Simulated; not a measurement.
# Ti4O12Ca4, PBE +U: a self-consistent calculation at fixed positions

Program: an electronic-structure code (development build), plane waves with its own PAW datasets. The cell is a crystal's, with a point defect. It was generated, and needn't be a real material.

## Input

Lengths are in Å, energies in eV and positions fractional. Keys for the starting density, mixing and convergence are left out.

```yaml
crystal:
  lattice:
    - [3.84348626, 3.84348626, 0.0]
    - [-3.84348626, 3.84348626, 0.0]
    - [0.0, 0.0, 7.68697253]
  atoms:
    - { symbol: Ti, position: [0.0, 0.0, 0.0], spin: 1.0 }
    - { symbol: Ti, position: [0.0, 0.0, 0.5] }
    - { symbol: Ti, position: [0.5, 0.5, 0.0] }
    - { symbol: Ti, position: [0.5, 0.5, 0.5] }
    - { symbol: O, position: [0.267832488, 0.732167512, 0.0] }
    - { symbol: O, position: [0.25, 0.75, 0.5] }
    - { symbol: O, position: [0.732167512, 0.267832488, 0.0] }
    - { symbol: O, position: [0.75, 0.25, 0.5] }
    - { symbol: O, position: [0.267832488, 0.267832488, 0.0] }
    - { symbol: O, position: [0.25, 0.25, 0.5] }
    - { symbol: O, position: [0.732167512, 0.732167512, 0.0] }
    - { symbol: O, position: [0.75, 0.75, 0.5] }
    - { symbol: O, position: [0.0, 0.0, 0.267832488] }
    - { symbol: O, position: [0.0, 0.0, 0.732167512] }
    - { symbol: O, position: [0.5, 0.5, 0.25] }
    - { symbol: O, position: [0.5, 0.5, 0.75] }
    - { symbol: Ca, position: [0.5, 0.0, 0.25] }
    - { symbol: Ca, position: [0.5, 0.0, 0.75] }
    - { symbol: Ca, position: [0.0, 0.5, 0.25] }
    - { symbol: Ca, position: [0.0, 0.5, 0.75] }
kpoints:
  mp_grid: { grid: [4, 4, 3], shift: [0.0, 0.0, 0.0] }
magnetization:
  spin_polarized: true
scf:
  occupations: { method: gaussian, width: 0.0364 }
hamiltonian:
  pseudopotentials: { kind: paw }
  xc: pbe
  hubbard:
    projectors: all-electron-ortho-atomic
    sites: [{ species: Ti, l: d, u_eff: 5.3 }]
basis:
  ecutwfc: 420
total_charge: -1
```

## Result

- Free energy: -24075.0432 eV per cell, -1203.7522 eV per atom (its zero depends on the PAW datasets)
- Energy extrapolated to zero smearing: -24075.0432 eV per cell
- Valence electrons: 161
- k-points at the start of the run: 26 (the crystal's symmetry wasn't imposed)
- Spin: collinear
- Total spin moment of the cell: about 1.0 μB

Electrons near each atom are the smooth valence density's integral over a sphere (radii in Å: Ti 1.40, O 0.95, Ca 1.40). The spheres may overlap, only waves up to 11 Å⁻¹ are summed, and the values aren't ionic charges. The spin moments are the program's own, from other spheres that don't overlap.

| Atom | Electrons | Spin moment, μB |
|---|---|---|
| Ti 1 | 11.40 | 0.71 |
| Ti 2 | 12.92 | 0.01 |
| Ti 3 | 13.54 | 0.01 |
| Ti 4 | 12.30 | 0.01 |
| O 5 | 5.83 | -0.01 |
| O 6 | 5.81 | 0.00 |
| O 7 | 5.83 | -0.01 |
| O 8 | 5.81 | 0.00 |
| O 9 | 5.83 | -0.01 |
| O 10 | 5.81 | 0.00 |
| O 11 | 5.83 | -0.01 |
| O 12 | 5.81 | 0.00 |
| O 13 | 5.83 | 0.00 |
| O 14 | 5.83 | 0.00 |
| O 15 | 5.81 | 0.00 |
| O 16 | 5.81 | 0.00 |
| Ca 17 | 8.40 | 0.00 |
| Ca 18 | 8.40 | 0.00 |
| Ca 19 | 8.40 | 0.00 |
| Ca 20 | 8.40 | 0.00 |

Long-wave Fourier components of the smooth valence density, as its integral over the cell times exp(-iG·r), in electrons:

| h k l | d, Å | Re | Im |
|---|---|---|---|
| 0 0 1 | 7.687 | -1.23 | 0.00 |
| 0 1 0 | 5.436 | -2.47 | 0.00 |
| 1 0 0 | 5.436 | -2.51 | 0.00 |
| 0 1 1 | 4.438 | -3.57 | 0.00 |
| 0 1 -1 | 4.438 | -3.57 | 0.00 |
| 1 0 1 | 4.438 | -3.60 | 0.00 |
| 1 0 -1 | 4.438 | -3.60 | 0.00 |
| 0 0 2 | 3.844 | 27.8 | 0.00 |
| 1 1 0 | 3.844 | 27.8 | 0.00 |
| 1 -1 0 | 3.844 | 27.8 | 0.00 |
| 1 1 1 | 3.438 | -0.75 | 0.00 |
| 1 1 -1 | 3.438 | -0.75 | 0.00 |
| 1 -1 1 | 3.438 | -0.75 | 0.00 |
| 1 -1 -1 | 3.438 | -0.75 | 0.00 |

This state isn't known to be the ground state.
